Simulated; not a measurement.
# V11Sb4, PBE: a self-consistent calculation at fixed positions

Program: an electronic-structure code (development build), plane waves with its own PAW datasets. The cell is a crystal's, with a point defect. It was generated, and needn't be a real material.

## Input

Lengths are in Å, energies in eV and positions fractional. Keys for the starting density, mixing and convergence are left out.

```yaml
crystal:
  lattice:
    - [9.891271, 0.147751, -0.018702]
    - [0.073875, 5.017378, -0.016809]
    - [-0.009351, -0.016809, 4.895337]
  atoms:
    - { symbol: V, position: [0.072018, 0.053014, 0.497167] }
    - { symbol: V, position: [0.606855, 0.98065, 0.464072] }
    - { symbol: V, position: [0.240811, 0.754758, 0.985401] }
    - { symbol: V, position: [0.759335, 0.745676, 0.001754] }
    - { symbol: V, position: [0.362398, 0.987306, 0.470061] }
    - { symbol: V, position: [0.248625, 0.249527, 0.970875] }
    - { symbol: V, position: [0.761629, 0.228592, 0.954295] }
    - { symbol: V, position: [0.998735, 0.534453, 0.794592] }
    - { symbol: V, position: [0.492303, 0.522569, 0.735742] }
    - { symbol: V, position: [0.986373, 0.458825, 0.300233] }
    - { symbol: V, position: [0.483581, 0.504796, 0.261751] }
    - { symbol: Sb, position: [0.009413, 0.067359, 0.983934] }
    - { symbol: Sb, position: [0.519886, 0.076345, 0.968755] }
    - { symbol: Sb, position: [0.237436, 0.437298, 0.479202] }
    - { symbol: Sb, position: [0.738674, 0.497974, 0.423887] }
kpoints:
  mp_grid: { grid: [2, 4, 4], shift: [0.0, 0.0, 0.0] }
magnetization:
  spin_polarized: false
scf:
  occupations: { method: fermi_dirac }
  lower_state_search: "off"
hamiltonian:
  pseudopotentials: { kind: paw }
  xc: pbe
basis:
  ecutwfc: 420
```

## Result

- Free energy: -57971.0849 eV per cell, -3864.7390 eV per atom (its zero depends on the PAW datasets)
- Energy extrapolated to zero smearing: -57970.8366 eV per cell
- Valence electrons: 203
- k-points at the start of the run: 20
- Spin: not polarised

Electrons near each atom are the smooth valence density's integral over a sphere (radii in Å: V 1.40, Sb 1.40). The spheres may overlap, only waves up to 11 Å⁻¹ are summed, and the values aren't ionic charges.

| Atom | Electrons |
|---|---|
| V 1 | 12.42 |
| V 2 | 12.32 |
| V 3 | 12.21 |
| V 4 | 12.35 |
| V 5 | 12.29 |
| V 6 | 12.52 |
| V 7 | 12.43 |
| V 8 | 12.43 |
| V 9 | 12.39 |
| V 10 | 12.66 |
| V 11 | 12.49 |
| Sb 12 | 13.74 |
| Sb 13 | 13.55 |
| Sb 14 | 13.58 |
| Sb 15 | 13.53 |

Long-wave Fourier components of the smooth valence density, as its integral over the cell times exp(-iG·r), in electrons:

| h k l | d, Å | Re | Im |
|---|---|---|---|
| 1 0 0 | 9.888 | -3.92 | -6.97 |
| 0 1 0 | 5.016 | -10.9 | -15.3 |
| 2 0 0 | 4.944 | 7.13 | -9.63 |
| 0 0 1 | 4.895 | 9.63 | -2.20 |
| 1 1 0 | 4.527 | -10.6 | -11.0 |
| 1 -1 0 | 4.420 | 0.21 | 1.70 |
| 1 0 -1 | 4.393 | 4.98 | 5.01 |
| 1 0 1 | 4.381 | 12.4 | 10.0 |
| 2 1 0 | 3.574 | 2.27 | -17.0 |
| 0 1 -1 | 3.515 | 12.5 | -6.61 |
| 0 1 1 | 3.492 | 11.3 | 3.03 |
| 2 0 -1 | 3.485 | -8.13 | 3.03 |
| 2 0 1 | 3.472 | -5.21 | 10.5 |
| 2 -1 0 | 3.470 | 8.03 | -6.20 |

This state isn't known to be the ground state.
